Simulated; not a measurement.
# TlSbS2, r2SCAN: a self-consistent calculation at fixed positions

Program: an electronic-structure code (development build), plane waves with its own PAW datasets. The cell is a known structure type with other elements put in, then strained and with its atoms displaced. It was generated, and needn't be a real material.

## Input

Lengths are in Å, energies in eV and positions fractional. Keys for the starting density, mixing and convergence are left out.

```yaml
crystal:
  lattice:
    - [2.021384, 3.513743, 0.001594]
    - [-2.030869, 3.519219, 0.001859]
    - [0.00269, -2.340779, 7.204068]
  atoms:
    - { symbol: Tl, position: [0.492503, 0.484176, 0.495406] }
    - { symbol: Sb, position: [0.00993, 0.99862, 0.008481] }
    - { symbol: S, position: [0.250012, 0.271497, 0.788468] }
    - { symbol: S, position: [0.737818, 0.729438, 0.213955] }
kpoints:
  mp_grid: { grid: [5, 5, 3], shift: [0.0, 0.0, 0.5] }
magnetization:
  spin_polarized: false
scf:
  occupations: { method: fermi_dirac }
  lower_state_search: "off"
hamiltonian:
  pseudopotentials: { kind: paw }
  xc: r2scan
basis:
  ecutwfc: 500
```

## Result

- Free energy: -19770.7627 eV per cell, -4942.6907 eV per atom (its zero depends on the PAW datasets)
- Energy extrapolated to zero smearing: -19770.7621 eV per cell
- Valence electrons: 40
- k-points at the start of the run: 38
- Spin: not polarised

Electrons near each atom are the smooth valence density's integral over a sphere (radii in Å: Tl 1.40, Sb 1.40, S 1.32). The spheres may overlap, only waves up to 11 Å⁻¹ are summed, and the values aren't ionic charges.

| Atom | Electrons |
|---|---|
| Tl 1 | 11.18 |
| Sb 2 | 12.81 |
| S 3 | 5.22 |
| S 4 | 5.27 |

Long-wave Fourier components of the smooth valence density, as its integral over the cell times exp(-iG·r), in electrons:

| h k l | d, Å | Re | Im |
|---|---|---|---|
| 0 0 1 | 7.205 | 4.32 | -1.03 |
| 0 0 2 | 3.603 | 12.0 | -0.49 |
| 1 1 -1 | 3.470 | 1.44 | -0.95 |
| 0 1 0 | 3.470 | 0.98 | -0.69 |
| 1 0 0 | 3.462 | 1.54 | -0.97 |
| 1 1 0 | 3.345 | 11.0 | 0.40 |
| 0 1 -1 | 3.342 | 11.0 | 1.10 |
| 1 0 -1 | 3.335 | 11.1 | -0.22 |
| 0 1 1 | 2.947 | 20.2 | 0.43 |
| 1 1 -2 | 2.946 | 20.3 | 1.32 |
| 1 0 1 | 2.942 | 20.3 | -0.31 |
| 1 1 1 | 2.729 | 0.22 | -2.00 |
| 0 1 -2 | 2.727 | 0.40 | 0.66 |
| 1 0 -2 | 2.723 | 0.07 | 0.33 |

This state isn't known to be the ground state.
